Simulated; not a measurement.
# O4Na2Mn2, r2SCAN: a self-consistent calculation at fixed positions

Program: an electronic-structure code (development build), plane waves with its own PAW datasets. The cell matches entry 1527537 of the Crystallography Open Database, at 0.986 times its volume per atom.

## Input

Lengths are in Å, energies in eV and positions fractional. Keys for the starting density, mixing and convergence are left out.

```yaml
crystal:
  lattice:
    - [2.84527374, 0.0, 0.0]
    - [0.0, 6.30757082, 0.0]
    - [0.0, 0.0, 4.76202688]
  atoms:
    - { symbol: O, position: [0.25, 0.172, 0.75] }
    - { symbol: O, position: [0.75, 0.828, 0.25] }
    - { symbol: Na, position: [0.25, 0.133, 0.25] }
    - { symbol: Na, position: [0.75, 0.867, 0.75] }
    - { symbol: O, position: [0.25, 0.582, 0.75] }
    - { symbol: O, position: [0.75, 0.418, 0.25] }
    - { symbol: Mn, position: [0.25, 0.6265, 0.25] }
    - { symbol: Mn, position: [0.75, 0.3735, 0.75] }
kpoints:
  mp_grid: { grid: [6, 3, 4], shift: [0.0, 0.0, 0.5] }
magnetization:
  spin_polarized: false
scf:
  occupations: { method: cold, width: 0.018 }
  lower_state_search: "off"
hamiltonian:
  pseudopotentials: { kind: paw }
  xc: r2scan
basis:
  ecutwfc: 500
```

## Result

- Free energy: -13059.9703 eV per cell, -1632.4963 eV per atom (its zero depends on the PAW datasets)
- Energy extrapolated to zero smearing: -13059.9704 eV per cell
- Valence electrons: 72
- k-points at the start of the run: 16
- Spin: not polarised

Electrons near each atom are the smooth valence density's integral over a sphere (radii in Å: O 0.95, Na 1.40, Mn 1.40). The spheres may overlap, only waves up to 11 Å⁻¹ are summed, and the values aren't ionic charges.

| Atom | Electrons |
|---|---|
| O 1 | 5.72 |
| O 2 | 5.72 |
| Na 3 | 8.53 |
| Na 4 | 8.53 |
| O 5 | 5.71 |
| O 6 | 5.71 |
| Mn 7 | 15.16 |
| Mn 8 | 15.16 |

Long-wave Fourier components of the smooth valence density, as its integral over the cell times exp(-iG·r), in electrons:

| h k l | d, Å | Re | Im |
|---|---|---|---|
| 0 1 0 | 6.308 | -12.4 | 0.00 |
| 0 1 1 | 3.800 | 9.75 | 0.00 |
| 0 1 -1 | 3.800 | -9.75 | 0.00 |
| 0 2 0 | 3.154 | -2.25 | 0.00 |
| 0 2 1 | 2.629 | -17.5 | 0.00 |
| 0 2 -1 | 2.629 | 17.5 | 0.00 |
| 1 1 0 | 2.594 | 0.82 | 0.00 |
| 1 -1 0 | 2.594 | -0.82 | 0.00 |
| 1 0 1 | 2.442 | -14.8 | 0.00 |
| 1 0 -1 | 2.442 | 14.8 | 0.00 |
| 0 0 2 | 2.381 | -44.4 | 0.00 |
| 1 1 1 | 2.278 | 1.25 | 0.00 |
| 1 1 -1 | 2.278 | -1.25 | 0.00 |
| 1 -1 1 | 2.278 | 1.25 | 0.00 |

This state isn't known to be the ground state.
